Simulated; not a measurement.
# OsHf, PBE: a self-consistent calculation at fixed positions

Program: an electronic-structure code (development build), plane waves with its own PAW datasets. The cell is strained, with displaced atoms. It was generated, and needn't be a real material.

## Input

Lengths are in Å, energies in eV and positions fractional. Keys for the starting density, mixing and convergence are left out.

```yaml
crystal:
  lattice:
    - [3.20567, -0.012308, -0.086563]
    - [-0.012308, 3.171959, 8.4e-05]
    - [-0.086563, 8.4e-05, 3.246359]
  atoms:
    - { symbol: Os, position: [0.510711, 0.484866, 0.555588] }
    - { symbol: Hf, position: [0.993421, 0.020581, 0.006947] }
kpoints:
  mp_grid: { grid: [6, 6, 6], shift: [0.5, 0.0, 0.0] }
magnetization:
  spin_polarized: false
scf:
  occupations: { method: fermi_dirac }
  lower_state_search: "off"
hamiltonian:
  pseudopotentials: { kind: paw }
  xc: pbe
basis:
  ecutwfc: 420
```

## Result

- Free energy: -27106.9022 eV per cell, -13553.4511 eV per atom (its zero depends on the PAW datasets)
- Energy extrapolated to zero smearing: -27106.8967 eV per cell
- Valence electrons: 42
- k-points at the start of the run: 108
- Spin: not polarised

Electrons near each atom are the smooth valence density's integral over a sphere (radii in Å: Os 1.40, Hf 1.40). The spheres may overlap, only waves up to 11 Å⁻¹ are summed, and the values aren't ionic charges.

| Atom | Electrons |
|---|---|
| Os 1 | 15.06 |
| Hf 2 | 24.39 |

Long-wave Fourier components of the smooth valence density, as its integral over the cell times exp(-iG·r), in electrons:

| h k l | d, Å | Re | Im |
|---|---|---|---|
| 0 0 1 | 3.243 | 9.05 | 2.61 |
| 1 0 0 | 3.202 | 8.46 | 1.42 |
| 0 1 0 | 3.172 | 8.32 | -3.27 |
| 1 0 -1 | 2.342 | 20.6 | 3.07 |
| 0 1 -1 | 2.268 | 19.5 | 1.54 |
| 0 1 1 | 2.267 | 19.8 | -3.98 |
| 1 -1 0 | 2.262 | 19.8 | 1.32 |
| 1 1 0 | 2.245 | 19.9 | -1.03 |
| 1 0 1 | 2.220 | 19.1 | -2.50 |
| 1 -1 -1 | 1.889 | 6.63 | 1.57 |
| 1 1 -1 | 1.879 | 7.09 | -2.13 |
| 1 -1 1 | 1.823 | 7.08 | 3.38 |
| 1 1 1 | 1.814 | 6.72 | -0.11 |
| 0 0 2 | 1.621 | 11.4 | -2.81 |

This state isn't known to be the ground state.
